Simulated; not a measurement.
# Pb2W2O8Hg, BLYP: a self-consistent calculation at fixed positions

Program: an electronic-structure code (development build), plane waves with its own PAW datasets. The cell is a crystal's, with a point defect. It was generated, and needn't be a real material.

## Input

Lengths are in Å, energies in eV and positions fractional. Keys for the starting density, mixing and convergence are left out.

```yaml
crystal:
  lattice:
    - [0.033571, 5.661551, -0.016014]
    - [5.656055, 0.033571, -0.005437]
    - [2.850789, 2.865161, -6.31065]
  atoms:
    - { symbol: Pb, position: [0.871617, 0.628138, 0.743834] }
    - { symbol: Pb, position: [0.126082, 0.366853, 0.257068] }
    - { symbol: W, position: [0.374491, 0.135195, 0.747652] }
    - { symbol: W, position: [0.62576, 0.880857, 0.251069] }
    - { symbol: O, position: [0.151379, 0.278005, 0.912861] }
    - { symbol: O, position: [0.772884, 0.937188, 0.413131] }
    - { symbol: O, position: [0.420245, 0.816131, 0.916189] }
    - { symbol: O, position: [0.323626, 0.646613, 0.409671] }
    - { symbol: O, position: [0.839628, 0.726023, 0.086255] }
    - { symbol: O, position: [0.245046, 0.08121, 0.568355] }
    - { symbol: O, position: [0.575769, 0.192064, 0.079915] }
    - { symbol: O, position: [0.677458, 0.345694, 0.586407] }
    - { symbol: Hg, position: [0.825399, 0.076107, 0.822074] }
kpoints:
  mp_grid: { grid: [4, 4, 3], shift: [0.5, 0.5, 0.0] }
magnetization:
  spin_polarized: false
scf:
  occupations: { method: fermi_dirac, width: 0.0167 }
  lower_state_search: "off"
hamiltonian:
  pseudopotentials: { kind: paw }
  xc: blyp
basis:
  ecutwfc: 420
```

## Result

- Free energy: -63080.9843 eV per cell, -4852.3834 eV per atom (its zero depends on the PAW datasets)
- Energy extrapolated to zero smearing: -63080.9830 eV per cell
- Valence electrons: 124
- k-points at the start of the run: 24
- Spin: not polarised

Electrons near each atom are the smooth valence density's integral over a sphere (radii in Å: Pb 1.40, W 1.40, O 0.95, Hg 1.40). The spheres may overlap, only waves up to 11 Å⁻¹ are summed, and the values aren't ionic charges.

| Atom | Electrons |
|---|---|
| Pb 1 | 11.86 |
| Pb 2 | 11.71 |
| W 3 | 13.65 |
| W 4 | 13.55 |
| O 5 | 5.71 |
| O 6 | 5.69 |
| O 7 | 5.70 |
| O 8 | 5.68 |
| O 9 | 5.72 |
| O 10 | 5.69 |
| O 11 | 5.74 |
| O 12 | 5.78 |
| Hg 13 | 19.02 |

Long-wave Fourier components of the smooth valence density, as its integral over the cell times exp(-iG·r), in electrons:

| h k l | d, Å | Re | Im |
|---|---|---|---|
| 0 0 1 | 6.300 | 6.43 | 15.4 |
| 1 0 1 | 5.175 | -3.59 | 13.6 |
| 0 1 1 | 5.163 | 19.8 | 9.50 |
| 0 1 0 | 5.156 | 20.9 | -9.47 |
| 1 0 0 | 5.153 | 0.24 | 15.1 |
| 1 1 1 | 4.025 | -1.95 | 14.0 |
| 1 -1 0 | 3.978 | 1.25 | 15.2 |
| 1 1 2 | 3.400 | 21.1 | 3.69 |
| 1 1 0 | 3.384 | -23.2 | 8.83 |
| 1 0 2 | 3.382 | -5.57 | -2.73 |
| 0 1 2 | 3.375 | -7.84 | 13.6 |
| 0 1 -1 | 3.369 | -6.94 | -11.9 |
| 1 -1 1 | 3.367 | 20.9 | 6.07 |
| 1 0 -1 | 3.364 | 7.64 | 0.20 |

This state isn't known to be the ground state.
